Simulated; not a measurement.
# H4Bi4, a composed functional: a self-consistent calculation at fixed positions

Program: an electronic-structure code (development build), plane waves with its own PAW datasets. The cell is a known structure type with other elements put in, then strained and with its atoms displaced. It was generated, and needn't be a real material.

## Input

Lengths are in Å, energies in eV and positions fractional. Keys for the starting density, mixing and convergence are left out.

```yaml
crystal:
  lattice:
    - [0.016449, 3.503139, -0.021651]
    - [5.78729, -1.724861, 0.036356]
    - [2.558847, 0.060765, -8.05224]
  atoms:
    - { symbol: H, position: [0.867764, 0.700137, 0.611476] }
    - { symbol: H, position: [0.15666, 0.29546, 0.382263] }
    - { symbol: Bi, position: [0.170722, 0.39876, 0.723141] }
    - { symbol: Bi, position: [0.803787, 0.616835, 0.280828] }
    - { symbol: Bi, position: [0.827866, 0.649067, 0.980393] }
    - { symbol: Bi, position: [0.186797, 0.348224, 0.994595] }
    - { symbol: H, position: [0.534611, 0.077738, 0.778807] }
    - { symbol: H, position: [0.455406, 0.916789, 0.21397] }
kpoints:
  mp_grid: { grid: [5, 3, 3], shift: [0.5, 0.5, 0.5] }
magnetization:
  spin_polarized: false
scf:
  occupations: { method: gaussian, width: 0.2396 }
  lower_state_search: "off"
hamiltonian:
  pseudopotentials: { kind: paw }
  xc: { exchange: r2scan, correlation: pbe }
basis:
  ecutwfc: 500
```

## Result

- Free energy: -49685.4097 eV per cell, -6210.6762 eV per atom (its zero depends on the PAW datasets)
- Energy extrapolated to zero smearing: -49685.3786 eV per cell
- Valence electrons: 64
- k-points at the start of the run: 23
- Spin: not polarised

Electrons near each atom are the smooth valence density's integral over a sphere (radii in Å: H 0.66, Bi 1.40). The spheres may overlap, only waves up to 11 Å⁻¹ are summed, and the values aren't ionic charges.

| Atom | Electrons |
|---|---|
| H 1 | 0.54 |
| H 2 | 0.53 |
| Bi 3 | 13.16 |
| Bi 4 | 12.87 |
| Bi 5 | 13.54 |
| Bi 6 | 13.80 |
| H 7 | 0.53 |
| H 8 | 0.54 |

Long-wave Fourier components of the smooth valence density, as its integral over the cell times exp(-iG·r), in electrons:

| h k l | d, Å | Re | Im |
|---|---|---|---|
| 0 0 1 | 8.063 | 20.9 | 2.15 |
| 0 1 0 | 5.531 | -31.6 | 0.77 |
| 0 1 1 | 5.370 | 3.69 | -2.36 |
| 0 1 -1 | 4.034 | -20.0 | 1.15 |
| 0 0 2 | 4.032 | -0.13 | 3.58 |
| 0 1 2 | 3.851 | -2.62 | -2.85 |
| 1 0 0 | 3.344 | 14.2 | 0.09 |
| 1 -1 0 | 3.334 | 12.5 | 0.04 |
| 1 0 1 | 3.207 | 18.4 | 1.22 |
| 1 -1 -1 | 3.170 | 20.2 | 1.28 |
| 1 -1 1 | 2.999 | -7.07 | -1.63 |
| 1 0 -1 | 2.983 | -7.64 | -2.34 |
| 0 2 1 | 2.895 | -16.5 | 1.42 |
| 0 1 -2 | 2.875 | 3.96 | 0.87 |

This state isn't known to be the ground state.
